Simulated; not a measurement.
# V2O2I2, PBE: a self-consistent calculation at fixed positions

Program: an electronic-structure code (development build), plane waves with its own PAW datasets. The cell is a known structure type with other elements put in, then strained and with its atoms displaced. It was generated, and needn't be a real material.

## Input

Lengths are in Å, energies in eV and positions fractional. Keys for the starting density, mixing and convergence are left out.

```yaml
crystal:
  lattice:
    - [3.895655, -0.009955, -0.009513]
    - [-0.009955, 3.955286, -0.037966]
    - [-0.018044, -0.072009, 7.431455]
  atoms:
    - { symbol: V, position: [0.94678, 0.477327, 0.136012] }
    - { symbol: V, position: [0.525855, 0.967186, 0.833516] }
    - { symbol: O, position: [0.963771, 0.993727, 0.994245] }
    - { symbol: O, position: [0.546592, 0.534164, 0.02455] }
    - { symbol: I, position: [0.958271, 0.473854, 0.647575] }
    - { symbol: I, position: [0.471194, 0.995097, 0.362009] }
kpoints:
  mp_grid: { grid: [5, 5, 3], shift: [0.0, 0.0, 0.0] }
magnetization:
  spin_polarized: true
scf:
  occupations: { method: cold, width: 0.0329 }
hamiltonian:
  pseudopotentials: { kind: paw }
  xc: pbe
basis:
  ecutwfc: 420
```

## Result

- Free energy: -21985.1517 eV per cell, -3664.1920 eV per atom (its zero depends on the PAW datasets)
- Energy extrapolated to zero smearing: -21985.1518 eV per cell
- Valence electrons: 72
- k-points at the start of the run: 38
- Spin: collinear
- Total spin moment of the cell: about 4.0 μB

Electrons near each atom are the smooth valence density's integral over a sphere (radii in Å: V 1.40, O 0.95, I 1.40). The spheres may overlap, only waves up to 11 Å⁻¹ are summed, and the values aren't ionic charges. The spin moments are the program's own, from other spheres that don't overlap.

| Atom | Electrons | Spin moment, μB |
|---|---|---|
| V 1 | 12.19 | 1.34 |
| V 2 | 11.73 | 1.88 |
| O 3 | 5.56 | -0.14 |
| O 4 | 5.63 | -0.15 |
| I 5 | 15.12 | -0.08 |
| I 6 | 15.11 | -0.08 |

Long-wave Fourier components of the smooth valence density, as its integral over the cell times exp(-iG·r), in electrons:

| h k l | d, Å | Re | Im |
|---|---|---|---|
| 0 0 1 | 7.430 | 5.91 | 1.21 |
| 0 1 0 | 3.955 | 0.24 | 0.28 |
| 1 0 0 | 3.896 | -0.59 | 8.39 |
| 0 0 2 | 3.715 | -1.45 | -1.91 |
| 0 1 -1 | 3.519 | -1.20 | 4.58 |
| 0 1 1 | 3.463 | -2.55 | -0.16 |
| 1 0 -1 | 3.457 | 4.72 | 0.72 |
| 1 0 1 | 3.443 | -0.85 | 8.74 |
| 1 -1 0 | 2.782 | -25.3 | -0.51 |
| 1 1 0 | 2.768 | -24.7 | -10.7 |
| 0 1 -2 | 2.734 | 2.55 | -32.9 |
| 1 0 -2 | 2.695 | -3.59 | 30.2 |
| 0 1 2 | 2.682 | -5.25 | 33.8 |
| 1 0 2 | 2.682 | 7.63 | -28.7 |

This state isn't known to be the ground state.
